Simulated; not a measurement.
# PdCoO2, PBE +U: a self-consistent calculation at fixed positions

Program: an electronic-structure code (development build), plane waves with its own PAW datasets. The cell matches entry 4515175 of the Crystallography Open Database, at 1.004 times its volume per atom.

## Input

Lengths are in Å, energies in eV and positions fractional. Keys for the starting density, mixing and convergence are left out.

```yaml
crystal:
  lattice:
    - [1.42428026, 0.82230783, 5.96745893]
    - [-1.42428026, 0.82230783, 5.96745893]
    - [0.0, -1.64461566, 5.96745893]
  atoms:
    - { symbol: Pd, position: [0.0, 0.0, 0.0], spin: 1.0 }
    - { symbol: Co, position: [0.5, 0.5, 0.5], spin: -3.0 }
    - { symbol: O, position: [0.11215, 0.11215, 0.11215], spin: 0.0 }
    - { symbol: O, position: [0.88785, 0.88785, 0.88785], spin: 0.0 }
kpoints:
  mp_grid: { grid: [7, 7, 7], shift: [0.5, 0.5, 0.5] }
magnetization:
  spin_polarized: true
scf:
  occupations: { method: fermi_dirac }
hamiltonian:
  pseudopotentials: { kind: paw }
  xc: pbe
  hubbard:
    projectors: all-electron-ortho-atomic
    sites:
      - { species: Co, l: d, u: 6.21, j: 0.56 }
      - { species: Pd, l: d, u: 4.39, j: 0.52 }
basis:
  ecutwfc: 420
```

## Result

- Free energy: -13228.1059 eV per cell, -3307.0265 eV per atom (its zero depends on the PAW datasets)
- Energy extrapolated to zero smearing: -13228.0922 eV per cell
- Valence electrons: 47
- k-points at the start of the run: 172 (the crystal's symmetry wasn't imposed)
- Spin: collinear
- Total spin moment of the cell: about -0.2 μB

Electrons near each atom are the smooth valence density's integral over a sphere (radii in Å: Pd 1.40, Co 1.39, O 0.95). The spheres may overlap, only waves up to 11 Å⁻¹ are summed, and the values aren't ionic charges. The spin moments are the program's own, from other spheres that don't overlap.

| Atom | Electrons | Spin moment, μB |
|---|---|---|
| Pd 1 | 17.42 | -0.16 |
| Co 2 | 17.84 | -0.03 |
| O 3 | 5.74 | 0.00 |
| O 4 | 5.74 | 0.00 |

Long-wave Fourier components of the smooth valence density, as its integral over the cell times exp(-iG·r), in electrons:

| h k l | d, Å | Re | Im |
|---|---|---|---|
| 1 1 1 | 5.968 | -5.26 | 0.00 |
| 2 2 2 | 2.984 | 20.0 | 0.00 |
| 0 1 0 | 2.444 | 4.18 | 0.00 |
| 1 0 0 | 2.444 | 4.18 | 0.00 |
| 0 0 1 | 2.444 | 4.18 | 0.00 |
| 0 1 1 | 2.378 | 21.3 | 0.00 |
| 1 0 1 | 2.378 | 21.3 | 0.00 |
| 1 1 0 | 2.378 | 21.3 | 0.00 |
| 1 2 1 | 2.160 | 12.2 | 0.00 |
| 2 1 1 | 2.160 | 12.2 | 0.00 |
| 1 1 2 | 2.160 | 12.2 | 0.00 |
| 1 2 2 | 2.031 | -7.73 | 0.00 |
| 2 1 2 | 2.031 | -7.73 | 0.00 |
| 2 2 1 | 2.031 | -7.73 | 0.00 |

This state isn't known to be the ground state.
